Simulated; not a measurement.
# Eu2Ge4P4, r2SCAN: a self-consistent calculation at fixed positions

Program: an electronic-structure code (development build), plane waves with its own PAW datasets. The cell is a known structure type with other elements put in, at an estimated volume. It was generated, and needn't be a real material.

## Input

Lengths are in Å, energies in eV and positions fractional. Keys for the starting density, mixing and convergence are left out.

```yaml
crystal:
  lattice:
    - [3.94166274, 0.0, 0.0]
    - [-1.97083188, 3.41358474, 0.0]
    - [0.0, 0.0, 16.98634902]
  atoms:
    - { symbol: Eu, position: [0.0, 0.0, 0.0] }
    - { symbol: Eu, position: [0.0, 0.0, 0.5] }
    - { symbol: Ge, position: [0.6667, 0.3333, 0.17155] }
    - { symbol: Ge, position: [0.3334, 0.6667, 0.67155] }
    - { symbol: Ge, position: [0.6667, 0.3333, 0.32845] }
    - { symbol: Ge, position: [0.3333, 0.6666, 0.82845] }
    - { symbol: P, position: [0.3333, 0.6667, 0.10706] }
    - { symbol: P, position: [0.6666, 0.3333, 0.60706] }
    - { symbol: P, position: [0.3333, 0.6667, 0.39294] }
    - { symbol: P, position: [0.6667, 0.3334, 0.89294] }
kpoints:
  mp_grid: { grid: [5, 5, 1], shift: [0.0, 0.0, 0.0] }
magnetization:
  spin_polarized: false
scf:
  occupations: { method: gaussian, width: 0.0265 }
  lower_state_search: standard
hamiltonian:
  pseudopotentials: { kind: paw }
  xc: r2scan
basis:
  ecutwfc: 500
```

## Result

- Free energy: -37797.4276 eV per cell, -3779.7428 eV per atom (its zero depends on the PAW datasets)
- Energy extrapolated to zero smearing: -37797.4232 eV per cell
- Valence electrons: 110
- k-points at the start of the run: 9
- Spin: not polarised

Electrons near each atom are the smooth valence density's integral over a sphere (radii in Å: Eu 1.40, Ge 1.40, P 1.39). The spheres may overlap, only waves up to 11 Å⁻¹ are summed, and the values aren't ionic charges.

| Atom | Electrons |
|---|---|
| Eu 1 | 14.86 |
| Eu 2 | 14.86 |
| Ge 3 | 12.80 |
| Ge 4 | 12.80 |
| Ge 5 | 12.80 |
| Ge 6 | 12.80 |
| P 7 | 4.61 |
| P 8 | 4.61 |
| P 9 | 4.61 |
| P 10 | 4.61 |

Long-wave Fourier components of the smooth valence density, as its integral over the cell times exp(-iG·r), in electrons:

| h k l | d, Å | Re | Im |
|---|---|---|---|
| 0 0 2 | 8.493 | 5.91 | 0.00 |
| 0 0 4 | 4.247 | -3.87 | 0.00 |
| 0 1 0 | 3.414 | -3.97 | 0.00 |
| 1 0 0 | 3.414 | -3.97 | 0.00 |
| 1 -1 0 | 3.414 | -3.97 | 0.00 |
| 0 1 1 | 3.347 | -26.4 | -0.01 |
| 0 1 -1 | 3.347 | 26.4 | 0.00 |
| 1 0 1 | 3.347 | 26.4 | -0.01 |
| 1 0 -1 | 3.347 | -26.4 | 0.00 |
| 1 -1 1 | 3.347 | -26.4 | 0.01 |
| 1 -1 -1 | 3.347 | 26.4 | -0.01 |
| 0 1 2 | 3.167 | 30.3 | 0.00 |
| 0 1 -2 | 3.167 | 30.3 | 0.01 |
| 1 0 2 | 3.167 | 30.3 | 0.00 |

This state isn't known to be the ground state.
